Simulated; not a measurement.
# ThGe, a composed functional: a self-consistent calculation at fixed positions

Program: an electronic-structure code (development build), plane waves with its own PAW datasets. The cell matches entry 1533875 of the Crystallography Open Database, at 1.026 times its volume per atom.

## Input

Lengths are in Å, energies in eV and positions fractional. Keys for the starting density, mixing and convergence are left out.

```yaml
crystal:
  lattice:
    - [0.0, 3.052742, 3.052742]
    - [3.052742, 0.0, 3.052742]
    - [3.052742, 3.052742, 0.0]
  atoms:
    - { symbol: Th, position: [0.0, 0.0, 0.0] }
    - { symbol: Ge, position: [0.5, 0.5, 0.5] }
kpoints:
  mp_grid: { grid: [5, 5, 5], shift: [0.0, 0.0, 0.0] }
magnetization:
  spin_polarized: false
scf:
  occupations: { method: gaussian, width: 0.1807 }
  lower_state_search: "off"
hamiltonian:
  pseudopotentials: { kind: paw }
  xc: { exchange: r2scan, correlation: pbe }
basis:
  ecutwfc: 500
```

## Result

- Free energy: -17546.5973 eV per cell, -8773.2986 eV per atom (its zero depends on the PAW datasets)
- Energy extrapolated to zero smearing: -17546.5903 eV per cell
- Valence electrons: 26
- k-points at the start of the run: 10
- Spin: not polarised

Electrons near each atom are the smooth valence density's integral over a sphere (radii in Å: Th 1.40, Ge 1.40). The spheres may overlap, only waves up to 11 Å⁻¹ are summed, and the values aren't ionic charges.

| Atom | Electrons |
|---|---|
| Th 1 | 8.41 |
| Ge 2 | 13.15 |

Long-wave Fourier components of the smooth valence density, as its integral over the cell times exp(-iG·r), in electrons:

| h k l | d, Å | Re | Im |
|---|---|---|---|
| 0 0 1 | 3.525 | -5.68 | 0.00 |
| 0 1 0 | 3.525 | -5.68 | 0.00 |
| 1 0 0 | 3.525 | -5.68 | 0.00 |
| 1 1 1 | 3.525 | -5.68 | 0.00 |
| 0 1 1 | 3.053 | 13.7 | 0.00 |
| 1 0 1 | 3.053 | 13.7 | 0.00 |
| 1 1 0 | 3.053 | 13.7 | 0.00 |
| 1 2 1 | 2.159 | 9.17 | 0.00 |
| 2 1 1 | 2.159 | 9.17 | 0.00 |
| 0 1 -1 | 2.159 | 9.17 | 0.00 |
| 1 0 -1 | 2.159 | 9.17 | 0.00 |
| 1 1 2 | 2.159 | 9.17 | 0.00 |
| 1 -1 0 | 2.159 | 9.17 | 0.00 |
| 0 1 2 | 1.841 | -6.07 | 0.00 |

This state isn't known to be the ground state.
